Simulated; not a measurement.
# PrO6C3H3, a composed functional: a self-consistent calculation at fixed positions

Program: an electronic-structure code (development build), plane waves with its own PAW datasets. The cell is a known structure type with other elements put in, at an estimated volume. It was generated, and needn't be a real material.

## Input

Lengths are in Å, energies in eV and positions fractional. Keys for the starting density, mixing and convergence are left out.

```yaml
crystal:
  lattice:
    - [5.305506, 3.063139, 1.361314]
    - [-5.305506, 3.063139, 1.361314]
    - [0.0, -6.126268, 1.361314]
  atoms:
    - { symbol: Pr, position: [0.1538, 0.1538, 0.1538] }
    - { symbol: O, position: [0.7415, 0.4871, 0.7415] }
    - { symbol: O, position: [0.7415, 0.7415, 0.4871] }
    - { symbol: O, position: [0.4871, 0.7415, 0.7415] }
    - { symbol: O, position: [0.0354, 0.4407, 0.0354] }
    - { symbol: O, position: [0.0354, 0.0354, 0.4407] }
    - { symbol: O, position: [0.4407, 0.0354, 0.0354] }
    - { symbol: C, position: [0.7688, 0.3094, 0.7688] }
    - { symbol: C, position: [0.7688, 0.7688, 0.3094] }
    - { symbol: C, position: [0.3094, 0.7688, 0.7688] }
    - { symbol: H, position: [0.556, 0.045, 0.556] }
    - { symbol: H, position: [0.556, 0.556, 0.045] }
    - { symbol: H, position: [0.045, 0.556, 0.556] }
kpoints:
  mp_grid: { grid: [5, 5, 5], shift: [0.0, 0.0, 0.0] }
magnetization:
  spin_polarized: false
scf:
  occupations: { method: fermi_dirac, width: 0.0152 }
  lower_state_search: "off"
hamiltonian:
  pseudopotentials: { kind: paw }
  xc: { exchange: { slater: 0.25, b88: 0.75 }, correlation: pbe }
basis:
  ecutwfc: 420
```

## Result

- Free energy: -11064.4600 eV per cell, -851.1123 eV per atom (its zero depends on the PAW datasets)
- Energy extrapolated to zero smearing: -11064.4389 eV per cell
- Valence electrons: 64
- k-points at the start of the run: 19
- Spin: not polarised

Electrons near each atom are the smooth valence density's integral over a sphere (radii in Å: Pr 1.40, O 0.95, C 1.06, H 0.66). The spheres may overlap, only waves up to 11 Å⁻¹ are summed, and the values aren't ionic charges.

| Atom | Electrons |
|---|---|
| Pr 1 | 10.28 |
| O 2 | 5.96 |
| O 3 | 5.96 |
| O 4 | 5.96 |
| O 5 | 6.00 |
| O 6 | 6.00 |
| O 7 | 6.00 |
| C 8 | 5.80 |
| C 9 | 5.80 |
| C 10 | 5.80 |
| H 11 | 1.02 |
| H 12 | 1.02 |
| H 13 | 1.02 |

Long-wave Fourier components of the smooth valence density, as its integral over the cell times exp(-iG·r), in electrons:

| h k l | d, Å | Re | Im |
|---|---|---|---|
| 0 1 -1 | 5.306 | 7.24 | 0.00 |
| 1 0 -1 | 5.306 | 7.24 | 0.00 |
| 1 -1 0 | 5.306 | 7.24 | 0.00 |
| 0 0 1 | 3.732 | 2.64 | 2.61 |
| 0 1 0 | 3.732 | 2.64 | 2.61 |
| 1 0 0 | 3.732 | 2.64 | 2.61 |
| 1 1 -2 | 3.063 | -7.87 | 1.84 |
| 1 -2 1 | 3.063 | -7.87 | 1.84 |
| 2 -1 -1 | 3.063 | -7.87 | -1.84 |
| 1 1 -1 | 3.053 | -11.9 | -12.1 |
| 1 -1 1 | 3.053 | -11.9 | -12.1 |
| 1 -1 -1 | 3.053 | -11.9 | 12.1 |
| 0 2 -2 | 2.653 | 14.6 | 0.00 |
| 2 0 -2 | 2.653 | 14.6 | 0.00 |

This state isn't known to be the ground state.
